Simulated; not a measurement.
# Ta4O10, r2SCAN: a self-consistent calculation at fixed positions

Program: an electronic-structure code (development build), plane waves with its own PAW datasets. The cell is strained, with displaced atoms. It was generated, and needn't be a real material.

## Input

Lengths are in Å, energies in eV and positions fractional. Keys for the starting density, mixing and convergence are left out.

```yaml
crystal:
  lattice:
    - [6.47279051, 2.51120314, -0.01677617]
    - [6.43584777, -2.41389097, 0.00319899]
    - [1.38077757, 0.0324134, -5.39867602]
  atoms:
    - { symbol: Ta, position: [0.38402183, 0.89357762, 0.74022126] }
    - { symbol: Ta, position: [0.10454408, 0.61111244, 0.75623671] }
    - { symbol: Ta, position: [0.61561465, 0.10651392, 0.26137182] }
    - { symbol: Ta, position: [0.88947967, 0.3891787, 0.23225312] }
    - { symbol: O, position: [0.10351972, 0.90016964, 0.7493528] }
    - { symbol: O, position: [0.89773337, 0.10424874, 0.24432939] }
    - { symbol: O, position: [0.44440441, 0.33260694, 0.01324499] }
    - { symbol: O, position: [0.65520522, 0.56106411, 0.49766558] }
    - { symbol: O, position: [0.56448928, 0.65886227, 0.98910566] }
    - { symbol: O, position: [0.33254678, 0.44212433, 0.51168694] }
    - { symbol: O, position: [0.72839534, 0.86623515, 0.65220915] }
    - { symbol: O, position: [0.13474905, 0.27104683, 0.8570341] }
    - { symbol: O, position: [0.27340055, 0.13220468, 0.35136773] }
    - { symbol: O, position: [0.86925103, 0.72964812, 0.14396585] }
kpoints:
  mp_grid: { grid: [4, 4, 4], shift: [0.0, 0.0, 0.0] }
magnetization:
  spin_polarized: false
scf:
  occupations: { method: fermi_dirac }
  lower_state_search: "off"
hamiltonian:
  pseudopotentials: { kind: paw }
  xc: r2scan
basis:
  ecutwfc: 500
```

## Result

- Free energy: -45478.2126 eV per cell, -3248.4438 eV per atom (its zero depends on the PAW datasets)
- Energy extrapolated to zero smearing: -45478.2126 eV per cell
- Valence electrons: 112
- k-points at the start of the run: 36
- Spin: not polarised

Electrons near each atom are the smooth valence density's integral over a sphere (radii in Å: Ta 1.40, O 0.95). The spheres may overlap, only waves up to 11 Å⁻¹ are summed, and the values aren't ionic charges.

| Atom | Electrons |
|---|---|
| Ta 1 | 12.26 |
| Ta 2 | 12.40 |
| Ta 3 | 12.34 |
| Ta 4 | 12.03 |
| O 5 | 5.82 |
| O 6 | 5.84 |
| O 7 | 5.96 |
| O 8 | 5.90 |
| O 9 | 5.96 |
| O 10 | 6.03 |
| O 11 | 5.82 |
| O 12 | 5.85 |
| O 13 | 5.79 |
| O 14 | 5.83 |

Long-wave Fourier components of the smooth valence density, as its integral over the cell times exp(-iG·r), in electrons:

| h k l | d, Å | Re | Im |
|---|---|---|---|
| 1 1 0 | 6.251 | -11.2 | -0.09 |
| 0 0 1 | 5.397 | 0.72 | 0.36 |
| 1 1 1 | 4.705 | 0.14 | -1.00 |
| 1 0 0 | 4.602 | -0.74 | 0.21 |
| 0 1 0 | 4.562 | -0.77 | -0.09 |
| 1 0 1 | 3.687 | 26.6 | 1.03 |
| 1 1 -1 | 3.660 | -0.68 | -0.21 |
| 0 1 1 | 3.637 | -26.1 | -0.84 |
| 0 1 -1 | 3.349 | 20.6 | -0.40 |
| 1 0 -1 | 3.342 | -19.6 | 0.76 |
| 2 1 0 | 3.201 | 2.11 | 0.76 |
| 1 2 0 | 3.162 | 2.90 | -0.10 |
| 2 2 0 | 3.126 | -26.2 | -1.42 |
| 2 2 1 | 3.054 | 0.87 | 0.71 |

This state isn't known to be the ground state.
